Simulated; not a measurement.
# Sr2Cu3S2N2, PBE: a self-consistent calculation at fixed positions

Program: an electronic-structure code (development build), plane waves with its own PAW datasets. The cell is a known structure type with other elements put in, then strained and with its atoms displaced. It was generated, and needn't be a real material.

## Input

Lengths are in Å, energies in eV and positions fractional. Keys for the starting density, mixing and convergence are left out.

```yaml
crystal:
  lattice:
    - [-0.006324, 3.907593, -0.050988]
    - [3.925849, -0.006324, 0.059795]
    - [1.82082, 2.069113, -9.497853]
  atoms:
    - { symbol: Sr, position: [0.59029, 0.591376, 0.817406] }
    - { symbol: Sr, position: [0.403612, 0.409833, 0.182738] }
    - { symbol: Cu, position: [0.000789, 0.999216, 0.999699] }
    - { symbol: S, position: [0.163343, 0.170591, 0.661387] }
    - { symbol: S, position: [0.824426, 0.83238, 0.343566] }
    - { symbol: Cu, position: [0.255562, 0.747902, 0.500551] }
    - { symbol: Cu, position: [0.751147, 0.244738, 0.500775] }
    - { symbol: "N", position: [0.0043, 0.5061, 0.999452] }
    - { symbol: "N", position: [0.503133, 0.00301, 0.996969] }
kpoints:
  mp_grid: { grid: [5, 5, 2], shift: [0.5, 0.5, 0.0] }
magnetization:
  spin_polarized: false
scf:
  occupations: { method: fermi_dirac }
  lower_state_search: "off"
hamiltonian:
  pseudopotentials: { kind: paw }
  xc: pbe
basis:
  ecutwfc: 420
```

## Result

- Free energy: -29539.7662 eV per cell, -3282.1962 eV per atom (its zero depends on the PAW datasets)
- Energy extrapolated to zero smearing: -29539.6831 eV per cell
- Valence electrons: 99
- k-points at the start of the run: 26
- Spin: not polarised

Electrons near each atom are the smooth valence density's integral over a sphere (radii in Å: Sr 1.40, Cu 1.40, S 1.32, N 1.02). The spheres may overlap, only waves up to 11 Å⁻¹ are summed, and the values aren't ionic charges.

| Atom | Electrons |
|---|---|
| Sr 1 | 8.16 |
| Sr 2 | 8.14 |
| Cu 3 | 19.17 |
| S 4 | 5.38 |
| S 5 | 5.39 |
| Cu 6 | 18.48 |
| Cu 7 | 18.48 |
| N 8 | 4.71 |
| N 9 | 4.71 |

Long-wave Fourier components of the smooth valence density, as its integral over the cell times exp(-iG·r), in electrons:

| h k l | d, Å | Re | Im |
|---|---|---|---|
| 0 0 1 | 9.497 | -7.27 | 0.40 |
| 0 0 2 | 4.748 | 46.4 | 0.11 |
| 0 1 0 | 3.866 | 9.64 | 0.17 |
| 1 0 1 | 3.846 | 9.59 | -0.27 |
| 0 1 1 | 3.821 | 8.97 | 0.20 |
| 1 0 0 | 3.808 | 8.98 | -0.15 |
| 0 1 -1 | 3.381 | 10.0 | 0.01 |
| 1 0 2 | 3.363 | 9.90 | -0.19 |
| 0 1 2 | 3.292 | 10.8 | 0.55 |
| 1 0 -1 | 3.288 | 11.0 | -0.36 |
| 0 0 3 | 3.166 | -11.7 | 0.43 |
| 1 -1 0 | 2.772 | -7.59 | 1.49 |
| 0 1 -2 | 2.771 | 25.0 | 0.02 |
| 1 1 1 | 2.765 | -7.62 | 0.54 |

This state isn't known to be the ground state.
